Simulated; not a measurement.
# Ga4S8Al, r2SCAN: a self-consistent calculation at fixed positions

Program: an electronic-structure code (development build), plane waves with its own PAW datasets. The cell is a known structure type with other elements put in, at an estimated volume. It was generated, and needn't be a real material.

## Input

Lengths are in Å, energies in eV and positions fractional. Keys for the starting density, mixing and convergence are left out.

```yaml
crystal:
  lattice:
    - [6.957111, 0.0, 0.0]
    - [3.439149, 6.047608, 0.0]
    - [3.439149, 2.000591, 5.707126]
  atoms:
    - { symbol: Ga, position: [0.399, 0.399, 0.399] }
    - { symbol: S, position: [0.636, 0.636, 0.636] }
    - { symbol: S, position: [0.64, 0.64, 0.097] }
    - { symbol: S, position: [0.097, 0.64, 0.64] }
    - { symbol: S, position: [0.64, 0.097, 0.64] }
    - { symbol: Al, position: [0.0, 0.0, 0.0] }
    - { symbol: S, position: [0.144, 0.144, 0.606] }
    - { symbol: S, position: [0.606, 0.144, 0.144] }
    - { symbol: S, position: [0.144, 0.606, 0.144] }
    - { symbol: S, position: [0.136, 0.136, 0.136] }
    - { symbol: Ga, position: [0.399, 0.399, 0.814] }
    - { symbol: Ga, position: [0.814, 0.399, 0.399] }
    - { symbol: Ga, position: [0.399, 0.814, 0.399] }
kpoints:
  mp_grid: { grid: [3, 3, 3], shift: [0.0, 0.0, 0.0] }
magnetization:
  spin_polarized: false
scf:
  occupations: { method: fermi_dirac }
  lower_state_search: "off"
hamiltonian:
  pseudopotentials: { kind: paw }
  xc: r2scan
basis:
  ecutwfc: 500
```

## Result

- Free energy: -22954.9239 eV per cell, -1765.7634 eV per atom (its zero depends on the PAW datasets)
- Energy extrapolated to zero smearing: -22954.8212 eV per cell
- Valence electrons: 103
- k-points at the start of the run: 6
- Spin: not polarised

Electrons near each atom are the smooth valence density's integral over a sphere (radii in Å: Ga 1.40, S 1.32, Al 1.40). The spheres may overlap, only waves up to 11 Å⁻¹ are summed, and the values aren't ionic charges.

| Atom | Electrons |
|---|---|
| Ga 1 | 12.12 |
| S 2 | 5.36 |
| S 3 | 5.33 |
| S 4 | 5.33 |
| S 5 | 5.33 |
| Al 6 | 2.43 |
| S 7 | 5.40 |
| S 8 | 5.40 |
| S 9 | 5.40 |
| S 10 | 5.37 |
| Ga 11 | 12.07 |
| Ga 12 | 12.07 |
| Ga 13 | 12.07 |

Long-wave Fourier components of the smooth valence density, as its integral over the cell times exp(-iG·r), in electrons:

| h k l | d, Å | Re | Im |
|---|---|---|---|
| 0 0 1 | 5.707 | -21.3 | -9.79 |
| 0 1 0 | 5.707 | -21.3 | -9.79 |
| 1 0 0 | 5.707 | -21.3 | -9.79 |
| 1 1 1 | 5.664 | -19.5 | 10.2 |
| 1 0 1 | 4.933 | 9.37 | -0.16 |
| 1 1 0 | 4.933 | 9.37 | -0.16 |
| 0 1 1 | 4.933 | 9.37 | -0.16 |
| 0 1 -1 | 3.498 | 3.72 | 0.00 |
| 1 0 -1 | 3.498 | 3.72 | 0.00 |
| 1 -1 0 | 3.498 | 3.72 | 0.00 |
| 1 1 2 | 3.478 | 3.39 | -1.17 |
| 2 1 1 | 3.478 | 3.39 | -1.17 |
| 1 2 1 | 3.478 | 3.39 | -1.17 |
| 1 1 -1 | 2.982 | 9.25 | 12.3 |

This state isn't known to be the ground state.
